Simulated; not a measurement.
# SnF2H4N2, a composed functional: a self-consistent calculation at fixed positions

Program: an electronic-structure code (development build), plane waves with its own PAW datasets. The cell is a crystal's, with a point defect. It was generated, and needn't be a real material.

## Input

Lengths are in Å, energies in eV and positions fractional. Keys for the starting density, mixing and convergence are left out.

```yaml
crystal:
  lattice:
    - [-0.014984, 3.309418, 0.004846]
    - [5.462435, -1.679368, -0.008202]
    - [1.398083, -0.013534, -5.008787]
  atoms:
    - { symbol: Sn, position: [0.999752, 0.002937, 0.998008] }
    - { symbol: F, position: [0.882017, 0.758687, 0.756811] }
    - { symbol: F, position: [0.12114, 0.238661, 0.24433] }
    - { symbol: H, position: [0.607738, 0.218554, 0.767218] }
    - { symbol: "N", position: [0.392579, 0.787545, 0.232869] }
    - { symbol: "N", position: [0.606946, 0.221097, 0.567782] }
    - { symbol: H, position: [0.393607, 0.777748, 0.438894] }
    - { symbol: H, position: [0.695554, 0.400699, 0.769126] }
    - { symbol: H, position: [0.297058, 0.600585, 0.221349] }
kpoints:
  mp_grid: { grid: [6, 4, 4], shift: [0.0, 0.5, 0.0] }
magnetization:
  spin_polarized: false
scf:
  occupations: { method: methfessel_paxton, width: 0.2327 }
  lower_state_search: "off"
hamiltonian:
  pseudopotentials: { kind: paw }
  xc:
    exchange: { pbe: { weight: 1.0, kappa: 1.014, mu: 0.2405 } }
    correlation: lda
basis:
  ecutwfc: 420
```

## Result

- Free energy: -8590.4155 eV per cell, -954.4906 eV per atom (its zero depends on the PAW datasets)
- Energy extrapolated to zero smearing: -8590.4132 eV per cell
- Valence electrons: 42
- k-points at the start of the run: 48
- Spin: not polarised

Electrons near each atom are the smooth valence density's integral over a sphere (radii in Å: Sn 1.40, F 0.96, H 0.66, N 1.02). The spheres may overlap, only waves up to 11 Å⁻¹ are summed, and the values aren't ionic charges.

| Atom | Electrons |
|---|---|
| Sn 1 | 12.32 |
| F 2 | 6.70 |
| F 3 | 6.68 |
| H 4 | 1.06 |
| N 5 | 5.28 |
| N 6 | 4.64 |
| H 7 | 0.87 |
| H 8 | 0.57 |
| H 9 | 0.92 |

Long-wave Fourier components of the smooth valence density, as its integral over the cell times exp(-iG·r), in electrons:

| h k l | d, Å | Re | Im |
|---|---|---|---|
| 0 1 0 | 5.252 | 12.8 | -0.21 |
| 0 0 1 | 5.007 | 7.46 | -1.88 |
| 0 1 1 | 4.240 | 4.40 | 2.81 |
| 0 1 -1 | 3.217 | 12.6 | 3.32 |
| 1 -1 0 | 3.164 | 9.91 | -0.11 |
| 1 0 0 | 3.149 | 9.82 | -0.10 |
| 1 -1 -1 | 2.782 | -1.55 | 0.62 |
| 1 0 1 | 2.765 | -1.39 | -0.30 |
| 0 2 1 | 2.637 | 9.44 | 1.95 |
| 0 2 0 | 2.626 | -9.02 | -0.08 |
| 1 -1 1 | 2.579 | 20.1 | 2.98 |
| 1 0 -1 | 2.577 | 20.2 | -2.86 |
| 0 1 2 | 2.542 | 4.25 | -4.22 |
| 0 0 2 | 2.504 | -5.16 | -2.21 |

This state isn't known to be the ground state.
